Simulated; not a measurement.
# Sn3SiSb2, PBE: a self-consistent calculation at fixed positions

Program: an electronic-structure code (development build), plane waves with its own PAW datasets. The cell is a crystal's, with a point defect. It was generated, and needn't be a real material.

## Input

Lengths are in Å, energies in eV and positions fractional. Keys for the starting density, mixing and convergence are left out.

```yaml
crystal:
  lattice:
    - [0.032892, 4.111284, -0.006746]
    - [4.143286, 0.032892, -0.00873]
    - [2.10527, 2.085364, -8.128574]
  atoms:
    - { symbol: Sn, position: [0.491955, 0.986037, 0.00616] }
    - { symbol: Sn, position: [0.97405, 0.536415, 0.0472] }
    - { symbol: Sn, position: [0.14778, 0.1822, 0.65545] }
    - { symbol: Si, position: [0.813145, 0.745037, 0.383725] }
    - { symbol: Sb, position: [0.363135, 0.394511, 0.246424] }
    - { symbol: Sb, position: [0.660569, 0.677132, 0.705292] }
kpoints:
  mp_grid: { grid: [5, 5, 3], shift: [0.0, 0.0, 0.5] }
magnetization:
  spin_polarized: false
scf:
  occupations: { method: cold, width: 0.046 }
  lower_state_search: "off"
hamiltonian:
  pseudopotentials: { kind: paw }
  xc: pbe
basis:
  ecutwfc: 420
```

## Result

- Free energy: -31672.6379 eV per cell, -5278.7730 eV per atom (its zero depends on the PAW datasets)
- Energy extrapolated to zero smearing: -31672.6379 eV per cell
- Valence electrons: 76
- k-points at the start of the run: 38
- Spin: not polarised

Electrons near each atom are the smooth valence density's integral over a sphere (radii in Å: Sn 1.40, Si 1.40, Sb 1.40). The spheres may overlap, only waves up to 11 Å⁻¹ are summed, and the values aren't ionic charges.

| Atom | Electrons |
|---|---|
| Sn 1 | 12.45 |
| Sn 2 | 12.57 |
| Sn 3 | 12.23 |
| Si 4 | 2.99 |
| Sb 5 | 13.34 |
| Sb 6 | 13.23 |

Long-wave Fourier components of the smooth valence density, as its integral over the cell times exp(-iG·r), in electrons:

| h k l | d, Å | Re | Im |
|---|---|---|---|
| 0 0 1 | 8.121 | 11.8 | 3.59 |
| 0 0 2 | 4.060 | -5.24 | -20.1 |
| 0 1 1 | 4.018 | -6.99 | 13.7 |
| 0 1 0 | 4.010 | -9.02 | -0.99 |
| 1 0 1 | 3.988 | -11.7 | 4.95 |
| 1 0 0 | 3.982 | -6.20 | -4.13 |
| 0 1 2 | 3.297 | 8.12 | 7.46 |
| 0 1 -1 | 3.284 | 5.53 | -4.96 |
| 1 0 2 | 3.279 | 4.09 | -1.64 |
| 1 0 -1 | 3.269 | 5.43 | -1.62 |
| 1 1 1 | 2.942 | 10.5 | 0.55 |
| 1 -1 0 | 2.895 | 10.3 | 1.18 |
| 1 1 2 | 2.770 | -18.8 | 9.33 |
| 1 1 0 | 2.761 | -23.2 | -5.65 |

This state isn't known to be the ground state.
